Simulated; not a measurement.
# NS2Cl6Sb, a composed functional: a self-consistent calculation at fixed positions

Program: an electronic-structure code (development build), plane waves with its own PAW datasets. The cell is a slab in vacuum. It was generated, and needn't be a real material.

## Input

Lengths are in Å, energies in eV and positions fractional. Keys for the starting density, mixing and convergence are left out.

```yaml
crystal:
  lattice:
    - [6.951436, 0.0, 0.0]
    - [1.561015, 12.011514, 0.0]
    - [0.0, 0.0, 14.85553]
  atoms:
    - { symbol: "N", position: [0.525111, 0.521795, 0.009726] }
    - { symbol: S, position: [0.383057, 0.627939, 0.044109] }
    - { symbol: S, position: [0.925276, 0.945674, 0.179341] }
    - { symbol: Cl, position: [0.911852, 0.415121, 0.184631] }
    - { symbol: Cl, position: [0.380466, 0.127357, 0.063192] }
    - { symbol: Sb, position: [0.1297, 0.278195, 0.113529] }
    - { symbol: Cl, position: [0.426029, 0.348329, 0.184046] }
    - { symbol: Cl, position: [0.85835, 0.687834, 0.04459] }
    - { symbol: Cl, position: [0.392954, 0.853521, 0.190382] }
    - { symbol: Cl, position: [0.889065, 0.18746, 0.067665] }
kpoints:
  mp_grid: { grid: [3, 2, 1], shift: [0.5, 0.0, 0.0] }
magnetization:
  spin_polarized: false
scf:
  occupations: { method: fermi_dirac }
  lower_state_search: "off"
hamiltonian:
  pseudopotentials: { kind: paw }
  xc:
    exchange: { pbe: { weight: 1.0, kappa: 1.001, mu: 0.1218 } }
    correlation: { pbe: { weight: 1.0, beta: 0.07 } }
basis:
  ecutwfc: 420
```

## Result

- Free energy: -14877.7258 eV per cell, -1487.7726 eV per atom (its zero depends on the PAW datasets)
- Energy extrapolated to zero smearing: -14877.4598 eV per cell
- Valence electrons: 74
- k-points at the start of the run: 4
- Spin: not polarised

Electrons near each atom are the smooth valence density's integral over a sphere (radii in Å: N 1.02, S 1.32, Cl 1.28, Sb 1.40). The spheres may overlap, only waves up to 11 Å⁻¹ are summed, and the values aren't ionic charges.

| Atom | Electrons |
|---|---|
| N 1 | 4.57 |
| S 2 | 5.39 |
| S 3 | 4.64 |
| Cl 4 | 6.15 |
| Cl 5 | 6.10 |
| Sb 6 | 13.08 |
| Cl 7 | 6.09 |
| Cl 8 | 5.97 |
| Cl 9 | 5.91 |
| Cl 10 | 6.22 |

Long-wave Fourier components of the smooth valence density, as its integral over the cell times exp(-iG·r), in electrons:

| h k l | d, Å | Re | Im |
|---|---|---|---|
| 0 0 1 | 14.855 | 50.8 | -42.8 |
| 0 1 0 | 12.011 | -6.69 | -15.6 |
| 0 1 1 | 9.340 | -17.8 | -9.53 |
| 0 1 -1 | 9.340 | 5.66 | -11.7 |
| 0 0 2 | 7.428 | 8.25 | -46.3 |
| 1 0 0 | 6.894 | 4.19 | -8.49 |
| 1 1 0 | 6.342 | -6.63 | -11.1 |
| 0 1 2 | 6.317 | -20.8 | 1.92 |
| 0 1 -2 | 6.317 | 11.4 | -0.74 |
| 1 0 1 | 6.253 | -4.08 | -10.1 |
| 1 0 -1 | 6.253 | 9.30 | -0.32 |
| 0 2 0 | 6.006 | -13.1 | 3.86 |
| 1 1 1 | 5.833 | -11.6 | -2.06 |
| 1 1 -1 | 5.833 | 2.08 | -13.3 |

This state isn't known to be the ground state.
